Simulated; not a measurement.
# Th2Ti4O12, PBE +U: a self-consistent calculation at fixed positions

Program: an electronic-structure code (development build), plane waves with its own PAW datasets. The cell matches entry 9006639 of the Crystallography Open Database, at 1.001 times its volume per atom.

## Input

Lengths are in Å, energies in eV and positions fractional. Keys for the starting density, mixing and convergence are left out.

```yaml
crystal:
  lattice:
    - [4.9091572, 1.91224028, 0.0]
    - [4.9091572, -1.91224028, 0.0]
    - [6.78200018, 0.0, -12.32619643]
  atoms:
    - { symbol: Th, position: [0.0, 0.0, 0.0] }
    - { symbol: Th, position: [0.0, 0.0, 0.5] }
    - { symbol: Ti, position: [0.8236, 0.8236, 0.3026] }
    - { symbol: Ti, position: [0.8236, 0.8236, 0.8026] }
    - { symbol: Ti, position: [0.1764, 0.1764, 0.1974] }
    - { symbol: Ti, position: [0.1764, 0.1764, 0.6974] }
    - { symbol: O, position: [0.98, 0.98, 0.3425] }
    - { symbol: O, position: [0.98, 0.98, 0.8425] }
    - { symbol: O, position: [0.02, 0.02, 0.1575] }
    - { symbol: O, position: [0.02, 0.02, 0.6575] }
    - { symbol: O, position: [0.66, 0.66, 0.4425] }
    - { symbol: O, position: [0.66, 0.66, 0.9425] }
    - { symbol: O, position: [0.34, 0.34, 0.0575] }
    - { symbol: O, position: [0.34, 0.34, 0.5575] }
    - { symbol: O, position: [0.283, 0.283, 0.295] }
    - { symbol: O, position: [0.283, 0.283, 0.795] }
    - { symbol: O, position: [0.717, 0.717, 0.205] }
    - { symbol: O, position: [0.717, 0.717, 0.705] }
kpoints:
  mp_grid: { grid: [5, 5, 2], shift: [0.0, 0.0, 0.5] }
magnetization:
  spin_polarized: true
scf:
  occupations: { method: fermi_dirac }
hamiltonian:
  pseudopotentials: { kind: paw }
  xc: pbe
  hubbard:
    projectors: all-electron-ortho-atomic
    sites: [{ species: Ti, l: d, u_eff: 5.64 }]
basis:
  ecutwfc: 420
```

## Result

- Free energy: -43286.6524 eV per cell, -2404.8140 eV per atom (its zero depends on the PAW datasets)
- Energy extrapolated to zero smearing: -43286.6524 eV per cell
- Valence electrons: 144
- k-points at the start of the run: 15
- Spin: collinear, with every site's spin moment under 0.01 μB

Electrons near each atom are the smooth valence density's integral over a sphere (radii in Å: Th 1.40, Ti 1.40, O 0.95). The spheres may overlap, only waves up to 11 Å⁻¹ are summed, and the values aren't ionic charges.

| Atom | Electrons |
|---|---|
| Th 1 | 8.63 |
| Th 2 | 8.63 |
| Ti 3 | 11.96 |
| Ti 4 | 11.96 |
| Ti 5 | 11.96 |
| Ti 6 | 11.96 |
| O 7 | 5.81 |
| O 8 | 5.81 |
| O 9 | 5.81 |
| O 10 | 5.81 |
| O 11 | 5.79 |
| O 12 | 5.79 |
| O 13 | 5.79 |
| O 14 | 5.79 |
| O 15 | 5.79 |
| O 16 | 5.79 |
| O 17 | 5.79 |
| O 18 | 5.79 |

Long-wave Fourier components of the smooth valence density, as its integral over the cell times exp(-iG·r), in electrons:

| h k l | d, Å | Re | Im |
|---|---|---|---|
| 0 0 2 | 6.163 | -25.7 | 0.00 |
| 1 1 2 | 4.767 | 18.8 | 0.00 |
| 1 1 0 | 4.301 | -15.9 | 0.00 |
| 0 1 0 | 3.495 | 29.0 | 0.00 |
| 1 0 0 | 3.495 | 29.0 | 0.00 |
| 1 1 4 | 3.398 | 35.6 | 0.00 |
| 0 1 2 | 3.333 | -33.0 | 0.00 |
| 1 0 2 | 3.333 | -33.0 | 0.00 |
| 0 0 4 | 3.082 | 12.7 | 0.00 |
| 1 1 -2 | 2.927 | 32.6 | 0.00 |
| 0 1 -2 | 2.813 | 3.89 | 0.00 |
| 1 0 -2 | 2.813 | 3.89 | 0.00 |
| 0 1 4 | 2.575 | -10.2 | 0.00 |
| 1 0 4 | 2.575 | -10.2 | 0.00 |

This state isn't known to be the ground state.
